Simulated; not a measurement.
# AgNIn3, BLYP: a self-consistent calculation at fixed positions

Program: an electronic-structure code (development build), plane waves with its own PAW datasets. The cell is a known structure type with other elements put in, then strained and with its atoms displaced. It was generated, and needn't be a real material.

## Input

Lengths are in Å, energies in eV and positions fractional. Keys for the starting density, mixing and convergence are left out.

```yaml
crystal:
  lattice:
    - [4.619183, -8.1e-05, -0.00793]
    - [-8.1e-05, 4.657451, 0.007961]
    - [-0.00793, 0.007961, 4.675616]
  atoms:
    - { symbol: Ag, position: [0.998905, 0.011397, 0.990929] }
    - { symbol: "N", position: [0.489686, 0.492189, 0.502447] }
    - { symbol: In, position: [0.976514, 0.496182, 0.501535] }
    - { symbol: In, position: [0.483364, 0.004329, 0.512914] }
    - { symbol: In, position: [0.507139, 0.493732, 0.993534] }
kpoints:
  mp_grid: { grid: [4, 4, 4], shift: [0.0, 0.0, 0.5] }
magnetization:
  spin_polarized: false
scf:
  occupations: { method: cold, width: 0.0104 }
  lower_state_search: "off"
hamiltonian:
  pseudopotentials: { kind: paw }
  xc: blyp
basis:
  ecutwfc: 420
```

## Result

- Free energy: -24829.5135 eV per cell, -4965.9027 eV per atom (its zero depends on the PAW datasets)
- Energy extrapolated to zero smearing: -24829.5135 eV per cell
- Valence electrons: 63
- k-points at the start of the run: 32
- Spin: not polarised

Electrons near each atom are the smooth valence density's integral over a sphere (radii in Å: Ag 1.40, N 1.02, In 1.40). The spheres may overlap, only waves up to 11 Å⁻¹ are summed, and the values aren't ionic charges.

| Atom | Electrons |
|---|---|
| Ag 1 | 17.98 |
| N 2 | 4.78 |
| In 3 | 11.48 |
| In 4 | 11.47 |
| In 5 | 11.47 |

Long-wave Fourier components of the smooth valence density, as its integral over the cell times exp(-iG·r), in electrons:

| h k l | d, Å | Re | Im |
|---|---|---|---|
| 0 0 1 | 4.676 | 1.52 | 2.29 |
| 0 1 0 | 4.657 | 1.49 | -2.25 |
| 1 0 0 | 4.619 | 1.48 | 0.70 |
| 0 1 1 | 3.305 | 9.08 | 0.28 |
| 0 1 -1 | 3.294 | 8.89 | -1.67 |
| 1 0 -1 | 3.292 | 8.96 | 0.55 |
| 1 0 1 | 3.280 | 9.03 | 0.17 |
| 1 -1 0 | 3.280 | 9.02 | -1.62 |
| 1 1 0 | 3.280 | 9.05 | -2.52 |
| 1 -1 -1 | 2.691 | 28.6 | 1.64 |
| 1 1 -1 | 2.685 | 28.5 | 0.17 |
| 1 1 1 | 2.685 | 28.7 | 0.90 |
| 1 -1 1 | 2.679 | 28.6 | 2.36 |
| 0 0 2 | 2.338 | 30.2 | 0.48 |

This state isn't known to be the ground state.
